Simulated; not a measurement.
# BePd, r2SCAN: a self-consistent calculation at fixed positions

Program: an electronic-structure code (development build), plane waves with its own PAW datasets. The cell matches entry 9008808 of the Crystallography Open Database, at 0.998 times its volume per atom.

## Input

Lengths are in Å, energies in eV and positions fractional. Keys for the starting density, mixing and convergence are left out.

```yaml
crystal:
  lattice:
    - [2.810769, 0.0, 0.0]
    - [0.0, 2.810769, 0.0]
    - [0.0, 0.0, 2.810769]
  atoms:
    - { symbol: Be, position: [0.0, 0.0, 0.0] }
    - { symbol: Pd, position: [0.5, 0.5, 0.5] }
kpoints:
  mp_grid: { grid: [6, 6, 6], shift: [0.0, 0.0, 0.0] }
magnetization:
  spin_polarized: false
scf:
  occupations: { method: fermi_dirac, width: 0.0137 }
  lower_state_search: "off"
hamiltonian:
  pseudopotentials: { kind: paw }
  xc: r2scan
basis:
  ecutwfc: 500
```

## Result

- Free energy: -7080.2085 eV per cell, -3540.1042 eV per atom (its zero depends on the PAW datasets)
- Energy extrapolated to zero smearing: -7080.2080 eV per cell
- Valence electrons: 20
- k-points at the start of the run: 20
- Spin: not polarised

Electrons near each atom are the smooth valence density's integral over a sphere (radii in Å: Be 1.31, Pd 1.40). The spheres may overlap, only waves up to 11 Å⁻¹ are summed, and the values aren't ionic charges.

| Atom | Electrons |
|---|---|
| Be 1 | 2.18 |
| Pd 2 | 17.62 |

Long-wave Fourier components of the smooth valence density, as its integral over the cell times exp(-iG·r), in electrons:

| h k l | d, Å | Re | Im |
|---|---|---|---|
| 0 0 1 | 2.811 | -10.6 | 0.00 |
| 0 1 0 | 2.811 | -10.6 | 0.00 |
| 1 0 0 | 2.811 | -10.6 | 0.00 |
| 0 1 1 | 1.988 | 7.31 | 0.00 |
| 0 1 -1 | 1.988 | 7.31 | 0.00 |
| 1 0 1 | 1.988 | 7.31 | 0.00 |
| 1 0 -1 | 1.988 | 7.31 | 0.00 |
| 1 1 0 | 1.988 | 7.31 | 0.00 |
| 1 -1 0 | 1.988 | 7.31 | 0.00 |
| 1 1 1 | 1.623 | -5.14 | 0.00 |
| 1 1 -1 | 1.623 | -5.14 | 0.00 |
| 1 -1 1 | 1.623 | -5.14 | 0.00 |
| 1 -1 -1 | 1.623 | -5.14 | 0.00 |
| 0 0 2 | 1.405 | 3.47 | 0.00 |

This state isn't known to be the ground state.
